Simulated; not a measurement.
# Ge2Ba2Ga2H2, PBE: a self-consistent calculation at fixed positions

Program: an electronic-structure code (development build), plane waves with its own PAW datasets. The cell is strained, with displaced atoms. It was generated, and needn't be a real material.

## Input

Lengths are in Å, energies in eV and positions fractional. Keys for the starting density, mixing and convergence are left out.

```yaml
crystal:
  lattice:
    - [6.646237, 3.940333, -0.016275]
    - [-2.127231, 3.787598, -0.00657]
    - [-0.00581, -0.012437, 5.215416]
  atoms:
    - { symbol: Ge, position: [0.14453, 0.530325, 0.411378] }
    - { symbol: Ge, position: [0.639633, 0.011429, 0.459742] }
    - { symbol: Ba, position: [0.995736, 0.015468, 0.002248] }
    - { symbol: Ba, position: [0.504534, 0.520468, 0.97368] }
    - { symbol: Ga, position: [0.323121, 0.996021, 0.535722] }
    - { symbol: Ga, position: [0.8419, 0.482518, 0.550554] }
    - { symbol: H, position: [0.320624, 0.961899, 0.86682] }
    - { symbol: H, position: [0.816633, 0.475937, 0.887586] }
kpoints:
  mp_grid: { grid: [3, 4, 4], shift: [0.0, 0.5, 0.5] }
magnetization:
  spin_polarized: false
scf:
  occupations: { method: gaussian, width: 0.0123 }
  lower_state_search: "off"
hamiltonian:
  pseudopotentials: { kind: paw }
  xc: pbe
basis:
  ecutwfc: 420
```

## Result

- Free energy: -28090.4394 eV per cell, -3511.3049 eV per atom (its zero depends on the PAW datasets)
- Energy extrapolated to zero smearing: -28090.4394 eV per cell
- Valence electrons: 76
- k-points at the start of the run: 24
- Spin: not polarised

Electrons near each atom are the smooth valence density's integral over a sphere (radii in Å: Ge 1.40, Ba 1.40, Ga 1.40, H 0.66). The spheres may overlap, only waves up to 11 Å⁻¹ are summed, and the values aren't ionic charges.

| Atom | Electrons |
|---|---|
| Ge 1 | 12.97 |
| Ge 2 | 12.91 |
| Ba 3 | 7.39 |
| Ba 4 | 7.38 |
| Ga 5 | 12.12 |
| Ga 6 | 12.07 |
| H 7 | 0.68 |
| H 8 | 0.68 |

Long-wave Fourier components of the smooth valence density, as its integral over the cell times exp(-iG·r), in electrons:

| h k l | d, Å | Re | Im |
|---|---|---|---|
| 1 0 0 | 7.724 | 0.89 | -0.47 |
| 0 0 1 | 5.215 | -29.3 | -1.21 |
| 0 1 0 | 4.343 | 0.25 | 0.71 |
| 1 0 -1 | 4.331 | 3.50 | 2.56 |
| 1 0 1 | 4.314 | -2.89 | -1.86 |
| 2 0 0 | 3.862 | -6.25 | -2.93 |
| 1 1 0 | 3.824 | -11.0 | -2.31 |
| 1 -1 0 | 3.748 | -18.3 | -1.96 |
| 0 1 -1 | 3.342 | -2.63 | -1.28 |
| 0 1 1 | 3.333 | -0.70 | 1.25 |
| 2 0 -1 | 3.110 | 31.9 | 3.97 |
| 2 0 1 | 3.098 | 6.69 | 2.34 |
| 1 1 -1 | 3.091 | 11.7 | -3.06 |
| 1 1 1 | 3.077 | 36.0 | 0.93 |

This state isn't known to be the ground state.
